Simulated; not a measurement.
# AgSbLi2, a composed functional: a self-consistent calculation at fixed positions

Program: an electronic-structure code (development build), plane waves with its own PAW datasets. The cell is strained, with displaced atoms. It was generated, and needn't be a real material.

## Input

Lengths are in Å, energies in eV and positions fractional. Keys for the starting density, mixing and convergence are left out.

```yaml
crystal:
  lattice:
    - [0.030286, 3.374047, 3.324396]
    - [3.250321, 0.043531, 3.311151]
    - [3.258001, 3.368482, 0.035851]
  atoms:
    - { symbol: Ag, position: [0.707338, 0.719072, 0.799197] }
    - { symbol: Sb, position: [0.967605, 0.003617, 0.029017] }
    - { symbol: Li, position: [0.239129, 0.256536, 0.268716] }
    - { symbol: Li, position: [0.536981, 0.485106, 0.474892] }
kpoints:
  mp_grid: { grid: [5, 5, 5], shift: [0.5, 0.0, 0.0] }
magnetization:
  spin_polarized: false
scf:
  occupations: { method: cold, width: 0.0165 }
  lower_state_search: "off"
hamiltonian:
  pseudopotentials: { kind: paw }
  xc: { exchange: { slater: 0.73, pbe: 0.27 }, correlation: vwn5 }
basis:
  ecutwfc: 420
```

## Result

- Free energy: -14309.1421 eV per cell, -3577.2855 eV per atom (its zero depends on the PAW datasets)
- Energy extrapolated to zero smearing: -14309.1421 eV per cell
- Valence electrons: 40
- k-points at the start of the run: 63
- Spin: not polarised

Electrons near each atom are the smooth valence density's integral over a sphere (radii in Å: Ag 1.40, Sb 1.40, Li 1.40). The spheres may overlap, only waves up to 11 Å⁻¹ are summed, and the values aren't ionic charges.

| Atom | Electrons |
|---|---|
| Ag 1 | 18.16 |
| Sb 2 | 13.25 |
| Li 3 | 2.70 |
| Li 4 | 2.64 |

Long-wave Fourier components of the smooth valence density, as the integral over the cell of the density times exp(-iG·r), in electrons:

| h k l | d, Å | Re | Im |
|---|---|---|---|
| 1 1 1 | 3.847 | 11.0 | -12.5 |
| 1 0 0 | 3.800 | 4.63 | 14.6 |
| 0 0 1 | 3.792 | 12.6 | 9.54 |
| 0 1 0 | 3.781 | 5.62 | 11.8 |
| 1 0 1 | 3.349 | -3.87 | 0.72 |
| 1 1 0 | 3.300 | -2.62 | -4.62 |
| 0 1 1 | 3.239 | -4.00 | 0.40 |
| 2 1 1 | 2.368 | 19.4 | 5.21 |
| 1 1 2 | 2.342 | 19.9 | -2.88 |
| 0 1 -1 | 2.333 | 18.8 | 5.98 |
| 1 2 1 | 2.319 | 19.4 | 3.22 |
| 1 -1 0 | 2.315 | 19.7 | 1.92 |
| 1 0 -1 | 2.304 | 17.7 | 7.66 |
| 2 1 2 | 2.026 | 3.24 | 7.13 |

This state isn't known to be the ground state.
